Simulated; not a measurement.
# B2Ru3Er, PBE: a self-consistent calculation at fixed positions

Program: an electronic-structure code (development build), plane waves with its own PAW datasets. The cell is strained, with displaced atoms. It was generated, and needn't be a real material.

## Input

Lengths are in Å, energies in eV and positions fractional. Keys for the starting density, mixing and convergence are left out.

```yaml
crystal:
  lattice:
    - [2.763909, 4.729416, 0.098591]
    - [-2.781921, 4.739815, 0.008805]
    - [0.049549, 0.034218, 2.979503]
  atoms:
    - { symbol: B, position: [0.322696, 0.327859, 0.972379] }
    - { symbol: B, position: [0.662071, 0.676673, 0.990954] }
    - { symbol: Ru, position: [0.498132, 0.494617, 0.517345], spin: 2.0 }
    - { symbol: Ru, position: [0.486982, 0.027993, 0.514838], spin: -2.0 }
    - { symbol: Ru, position: [0.017872, 0.514259, 0.510385], spin: 2.0 }
    - { symbol: Er, position: [0.031608, 0.975307, 0.976945], spin: -3.0 }
kpoints:
  mp_grid: { grid: [4, 4, 6], shift: [0.5, 0.5, 0.0] }
magnetization:
  spin_polarized: true
scf:
  occupations: { method: fermi_dirac }
hamiltonian:
  pseudopotentials: { kind: paw }
  xc: pbe
basis:
  ecutwfc: 420
```

## Result

- Free energy: -30036.9610 eV per cell, -5006.1602 eV per atom (its zero depends on the PAW datasets)
- Energy extrapolated to zero smearing: -30036.8680 eV per cell
- Valence electrons: 76
- k-points at the start of the run: 48
- Spin: collinear
- Total spin moment of the cell: about -2.7 μB

Electrons near each atom are the smooth valence density's integral over a sphere (radii in Å: B 1.15, Ru 1.40, Er 1.40). The spheres may overlap, only waves up to 11 Å⁻¹ are summed, and the values aren't ionic charges. The spin moments are the program's own, from other spheres that don't overlap.

| Atom | Electrons | Spin moment, μB |
|---|---|---|
| B 1 | 3.53 | 0.00 |
| B 2 | 3.01 | 0.00 |
| Ru 3 | 15.54 | -0.01 |
| Ru 4 | 15.64 | -0.02 |
| Ru 5 | 15.60 | -0.02 |
| Er 6 | 20.05 | -2.67 |

Long-wave Fourier components of the smooth valence density, as its integral over the cell times exp(-iG·r), in electrons:

| h k l | d, Å | Re | Im |
|---|---|---|---|
| 0 1 0 | 4.793 | 2.82 | 1.28 |
| 1 0 0 | 4.775 | 2.68 | -6.40 |
| 1 1 0 | 4.734 | 3.04 | 3.54 |
| 0 0 1 | 2.978 | -11.7 | 5.04 |
| 1 -1 0 | 2.772 | 6.44 | -6.89 |
| 1 2 0 | 2.748 | 6.83 | 0.75 |
| 2 1 0 | 2.737 | 6.98 | -0.91 |
| 1 0 1 | 2.573 | 20.4 | -0.31 |
| 0 1 -1 | 2.549 | 19.9 | 1.89 |
| 1 1 1 | 2.547 | 19.2 | -2.06 |
| 0 1 1 | 2.510 | 19.5 | 3.91 |
| 1 1 -1 | 2.495 | 19.3 | -4.56 |
| 1 0 -1 | 2.483 | 18.5 | -1.43 |
| 0 2 0 | 2.396 | 32.5 | 0.31 |

This state isn't known to be the ground state. An open f shell has many self-consistent states, and a run often ends in a higher one.
